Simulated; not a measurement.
# NaYSe2, PBE: a self-consistent calculation at fixed positions

Program: an electronic-structure code (development build), plane waves with its own PAW datasets. The cell is a crystal's, with a point defect. It was generated, and needn't be a real material.

## Input

Lengths are in Å, energies in eV and positions fractional. Keys for the starting density, mixing and convergence are left out.

```yaml
crystal:
  lattice:
    - [1.944279, 3.363047, -0.002783]
    - [-1.946409, 3.364277, 0.000897]
    - [-0.005995, -2.244424, 7.076437]
  atoms:
    - { symbol: Na, position: [0.51219, 0.5136, 0.496742] }
    - { symbol: "Y", position: [0.022235, 0.96053, 0.0018] }
    - { symbol: Se, position: [0.273665, 0.255454, 0.805234] }
    - { symbol: Se, position: [0.720056, 0.746187, 0.194172] }
kpoints:
  mp_grid: { grid: [5, 5, 3], shift: [0.5, 0.5, 0.5] }
magnetization:
  spin_polarized: false
scf:
  occupations: { method: fermi_dirac }
  lower_state_search: "off"
hamiltonian:
  pseudopotentials: { kind: paw }
  xc: pbe
basis:
  ecutwfc: 420
```

## Result

- Free energy: -16278.7597 eV per cell, -4069.6899 eV per atom (its zero depends on the PAW datasets)
- Energy extrapolated to zero smearing: -16278.7597 eV per cell
- Valence electrons: 52
- k-points at the start of the run: 38
- Spin: not polarised

Electrons near each atom are the smooth valence density's integral over a sphere (radii in Å: Na 1.40, Y 1.40, Se 1.40). The spheres may overlap, only waves up to 11 Å⁻¹ are summed, and the values aren't ionic charges.

| Atom | Electrons |
|---|---|
| Na 1 | 8.22 |
| Y 2 | 9.26 |
| Se 3 | 15.30 |
| Se 4 | 15.33 |

Long-wave Fourier components of the smooth valence density, as the integral over the cell of the density times exp(-iG·r), in electrons:

| h k l | d, Å | Re | Im |
|---|---|---|---|
| 0 0 1 | 7.076 | 11.2 | -0.25 |
| 0 0 2 | 3.538 | -5.27 | 0.08 |
| 0 1 0 | 3.328 | -1.87 | 2.06 |
| 1 0 0 | 3.325 | -5.00 | -0.38 |
| 1 1 -1 | 3.322 | -4.50 | 1.92 |
| 1 0 -1 | 3.211 | -10.1 | -1.81 |
| 0 1 -1 | 3.210 | -9.46 | 0.91 |
| 1 1 0 | 3.206 | -10.1 | -0.81 |
| 0 1 1 | 2.846 | 31.0 | 0.66 |
| 1 1 -2 | 2.842 | 29.8 | -0.47 |
| 1 0 1 | 2.841 | 29.7 | -0.70 |
| 1 0 -2 | 2.641 | -11.9 | 0.04 |
| 0 1 -2 | 2.637 | -14.3 | 2.13 |
| 1 1 1 | 2.636 | -12.1 | 1.17 |

This state isn't known to be the ground state.
